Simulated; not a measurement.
# Ce2Pd4Pb4, r2SCAN: a self-consistent calculation at fixed positions

Program: an electronic-structure code (development build), plane waves with its own PAW datasets. The cell is a known structure type with other elements put in, at an estimated volume. It was generated, and needn't be a real material.

## Input

Lengths are in Å, energies in eV and positions fractional. Keys for the starting density, mixing and convergence are left out.

```yaml
crystal:
  lattice:
    - [0.0, 4.63399912, 0.0]
    - [9.26799825, 0.0, 0.0]
    - [2.31700006, 2.31700006, -5.45074831]
  atoms:
    - { symbol: Ce, position: [0.0, 0.0, 0.0], spin: 1.0 }
    - { symbol: Ce, position: [0.0, 0.5, 0.0], spin: -1.0 }
    - { symbol: Pd, position: [0.75, 0.125, 0.5], spin: 1.0 }
    - { symbol: Pd, position: [0.75, 0.625, 0.5], spin: -1.0 }
    - { symbol: Pd, position: [0.25, 0.375, 0.5], spin: 1.0 }
    - { symbol: Pd, position: [0.25, 0.875, 0.5], spin: -1.0 }
    - { symbol: Pb, position: [0.375, 0.1875, 0.25], spin: 0.0 }
    - { symbol: Pb, position: [0.375, 0.6875, 0.25], spin: 0.0 }
    - { symbol: Pb, position: [0.625, 0.3125, 0.75], spin: 0.0 }
    - { symbol: Pb, position: [0.625, 0.8125, 0.75], spin: 0.0 }
kpoints:
  mp_grid: { grid: [4, 2, 4], shift: [0.0, 0.5, 0.0] }
magnetization:
  spin_polarized: true
scf:
  occupations: { method: methfessel_paxton, width: 0.1629 }
hamiltonian:
  pseudopotentials: { kind: paw }
  xc: r2scan
basis:
  ecutwfc: 500
```

## Result

- Free energy: -88810.4357 eV per cell, -8881.0436 eV per atom (its zero depends on the PAW datasets)
- Energy extrapolated to zero smearing: -88810.4368 eV per cell
- Valence electrons: 152
- k-points at the start of the run: 10
- Spin: collinear
- Total spin moment of the cell: about 0.0 μB

Electrons near each atom are the smooth valence density's integral over a sphere (radii in Å: Ce 1.40, Pd 1.40, Pb 1.40). The spheres may overlap, only waves up to 11 Å⁻¹ are summed, and the values aren't ionic charges. The spin moments are the program's own, from other spheres that don't overlap.

| Atom | Electrons | Spin moment, μB |
|---|---|---|
| Ce 1 | 9.21 | 1.09 |
| Ce 2 | 9.21 | -1.09 |
| Pd 3 | 17.39 | 0.00 |
| Pd 4 | 17.39 | 0.00 |
| Pd 5 | 17.39 | 0.00 |
| Pd 6 | 17.39 | 0.00 |
| Pb 7 | 12.31 | 0.00 |
| Pb 8 | 12.31 | 0.00 |
| Pb 9 | 12.31 | 0.00 |
| Pb 10 | 12.31 | 0.00 |

Long-wave Fourier components of the smooth valence density, as its integral over the cell times exp(-iG·r), in electrons:

| h k l | d, Å | Re | Im |
|---|---|---|---|
| 0 0 1 | 5.451 | -45.6 | 0.00 |
| 0 2 1 | 4.265 | -14.1 | 0.00 |
| 1 0 0 | 4.265 | -14.1 | 0.00 |
| 1 0 1 | 4.265 | -14.1 | 0.00 |
| 0 2 0 | 4.265 | -14.1 | 0.00 |
| 1 2 1 | 3.277 | -6.96 | 0.00 |
| 1 -2 0 | 3.277 | -6.96 | 0.00 |
| 0 2 2 | 2.860 | 28.4 | 0.00 |
| 1 0 2 | 2.860 | 28.4 | 0.00 |
| 1 0 -1 | 2.860 | 28.4 | 0.00 |
| 0 2 -1 | 2.860 | 28.4 | 0.00 |
| 1 2 2 | 2.808 | 52.3 | 0.00 |
| 1 -2 -1 | 2.808 | 52.3 | 0.00 |
| 1 2 0 | 2.808 | 52.4 | 0.00 |

This state isn't known to be the ground state. An open f shell has many self-consistent states, and a run often ends in a higher one.
